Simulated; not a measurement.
# Cd4As4Na4, PBE: a self-consistent calculation at fixed positions

Program: an electronic-structure code (development build), plane waves with its own PAW datasets. The cell is strained, with displaced atoms. It was generated, and needn't be a real material.

## Input

Lengths are in Å, energies in eV and positions fractional. Keys for the starting density, mixing and convergence are left out.

```yaml
crystal:
  lattice:
    - [7.741288, 0.007659, 0.015304]
    - [0.00452, 4.594345, 0.02254]
    - [0.016249, 0.040553, 8.258537]
  atoms:
    - { symbol: Cd, position: [0.375982, 0.806667, 0.074386] }
    - { symbol: Cd, position: [0.130442, 0.296139, 0.577601] }
    - { symbol: Cd, position: [0.857724, 0.766508, 0.409673] }
    - { symbol: Cd, position: [0.674058, 0.293781, 0.896591] }
    - { symbol: As, position: [0.771981, 0.735567, 0.158052] }
    - { symbol: As, position: [0.789346, 0.261105, 0.585233] }
    - { symbol: As, position: [0.249452, 0.822916, 0.379693] }
    - { symbol: As, position: [0.252928, 0.249901, 0.855026] }
    - { symbol: Na, position: [0.476144, 0.762745, 0.667612] }
    - { symbol: Na, position: [0.040438, 0.251965, 0.228971] }
    - { symbol: Na, position: [0.016419, 0.707398, 0.832333] }
    - { symbol: Na, position: [0.489518, 0.281982, 0.304566] }
kpoints:
  mp_grid: { grid: [3, 4, 2], shift: [0.5, 0.5, 0.5] }
magnetization:
  spin_polarized: false
scf:
  occupations: { method: fermi_dirac, width: 0.0143 }
  lower_state_search: "off"
hamiltonian:
  pseudopotentials: { kind: paw }
  xc: pbe
basis:
  ecutwfc: 420
```

## Result

- Free energy: -58389.8783 eV per cell, -4865.8232 eV per atom (its zero depends on the PAW datasets)
- Energy extrapolated to zero smearing: -58389.8783 eV per cell
- Valence electrons: 176
- k-points at the start of the run: 12
- Spin: not polarised

Electrons near each atom are the smooth valence density's integral over a sphere (radii in Å: Cd 1.40, As 1.40, Na 1.40). The spheres may overlap, only waves up to 11 Å⁻¹ are summed, and the values aren't ionic charges.

| Atom | Electrons |
|---|---|
| Cd 1 | 18.63 |
| Cd 2 | 18.82 |
| Cd 3 | 19.00 |
| Cd 4 | 18.57 |
| As 5 | 14.19 |
| As 6 | 14.02 |
| As 7 | 14.00 |
| As 8 | 13.99 |
| Na 9 | 8.23 |
| Na 10 | 8.30 |
| Na 11 | 8.27 |
| Na 12 | 8.26 |

Long-wave Fourier components of the smooth valence density, as the integral over the cell of the density times exp(-iG·r), in electrons:

| h k l | d, Å | Re | Im |
|---|---|---|---|
| 0 0 1 | 8.258 | -8.47 | -3.26 |
| 1 0 0 | 7.741 | 7.54 | -1.02 |
| 1 0 1 | 5.659 | -24.3 | -0.79 |
| 1 0 -1 | 5.637 | -31.4 | -1.25 |
| 0 1 0 | 4.594 | -1.23 | -1.27 |
| 0 0 2 | 4.129 | 7.55 | 8.66 |
| 0 1 1 | 4.032 | 37.1 | -6.72 |
| 0 1 -1 | 3.998 | -37.7 | 15.0 |
| 1 1 0 | 3.954 | -6.72 | -15.1 |
| 1 -1 0 | 3.947 | -4.10 | -4.76 |
| 2 0 0 | 3.871 | -30.3 | 9.67 |
| 1 0 2 | 3.649 | 1.84 | 5.77 |
| 1 0 -2 | 3.637 | 0.41 | -1.84 |
| 1 1 1 | 3.581 | 6.34 | 2.94 |

This state isn't known to be the ground state.
